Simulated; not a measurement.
# C8Ca4, r2SCAN: a self-consistent calculation at fixed positions

Program: an electronic-structure code (development build), plane waves with its own PAW datasets. The cell is strained, with displaced atoms. It was generated, and needn't be a real material.

## Input

Lengths are in Å, energies in eV and positions fractional. Keys for the starting density, mixing and convergence are left out.

```yaml
crystal:
  lattice:
    - [4.15799715, 5.86046246, 0.00828955]
    - [4.17866607, -5.88970809, -0.01218645]
    - [0.17116699, 0.22420577, -3.90944064]
  atoms:
    - { symbol: C, position: [0.30783121, 0.05525781, 0.80981973] }
    - { symbol: C, position: [0.69844288, 0.9461439, 0.20319135] }
    - { symbol: Ca, position: [0.52079469, 0.23918779, 0.30243063] }
    - { symbol: Ca, position: [0.488155, 0.76712288, 0.70344727] }
    - { symbol: Ca, position: [0.97753433, 0.77270366, 0.21733107] }
    - { symbol: Ca, position: [0.01291772, 0.23319277, 0.79336254] }
    - { symbol: C, position: [0.18633318, 0.93643016, 0.69986425] }
    - { symbol: C, position: [0.80640779, 0.05176757, 0.32277907] }
    - { symbol: C, position: [0.73770004, 0.41164674, 0.68617808] }
    - { symbol: C, position: [0.24721269, 0.57252707, 0.33692966] }
    - { symbol: C, position: [0.75584477, 0.57381978, 0.83137089] }
    - { symbol: C, position: [0.24971475, 0.43719783, 0.20151977] }
kpoints:
  mp_grid: { grid: [3, 3, 5], shift: [0.5, 0.0, 0.5] }
magnetization:
  spin_polarized: false
scf:
  occupations: { method: fermi_dirac }
  lower_state_search: "off"
hamiltonian:
  pseudopotentials: { kind: paw }
  xc: r2scan
basis:
  ecutwfc: 500
```

## Result

- Free energy: -9294.6685 eV per cell, -774.5557 eV per atom (its zero depends on the PAW datasets)
- Energy extrapolated to zero smearing: -9294.6685 eV per cell
- Valence electrons: 72
- k-points at the start of the run: 23
- Spin: not polarised

Electrons near each atom are the smooth valence density's integral over a sphere (radii in Å: C 1.06, Ca 1.40). The spheres may overlap, only waves up to 11 Å⁻¹ are summed, and the values aren't ionic charges.

| Atom | Electrons |
|---|---|
| C 1 | 4.67 |
| C 2 | 4.95 |
| Ca 3 | 8.47 |
| Ca 4 | 8.43 |
| Ca 5 | 8.46 |
| Ca 6 | 8.40 |
| C 7 | 4.68 |
| C 8 | 4.95 |
| C 9 | 4.25 |
| C 10 | 4.65 |
| C 11 | 4.22 |
| C 12 | 4.63 |

Long-wave Fourier components of the smooth valence density, as its integral over the cell times exp(-iG·r), in electrons:

| h k l | d, Å | Re | Im |
|---|---|---|---|
| 0 1 0 | 6.816 | 4.33 | 0.07 |
| 1 0 0 | 6.767 | 0.14 | 1.03 |
| 1 -1 0 | 5.866 | 0.39 | 0.30 |
| 1 1 0 | 4.164 | 1.10 | 0.97 |
| 0 0 1 | 3.910 | -1.60 | -0.10 |
| 1 -2 0 | 3.550 | 0.83 | -1.03 |
| 2 -1 0 | 3.529 | 7.65 | 0.57 |
| 1 0 1 | 3.490 | 7.58 | 0.04 |
| 0 2 0 | 3.408 | -9.78 | 1.24 |
| 0 1 1 | 3.397 | 0.43 | 0.27 |
| 0 1 -1 | 3.386 | -0.40 | -0.24 |
| 2 0 0 | 3.383 | 4.95 | -0.30 |
| 1 -1 1 | 3.340 | -0.29 | -1.50 |
| 1 0 -1 | 3.290 | 2.74 | 0.44 |

This state isn't known to be the ground state.
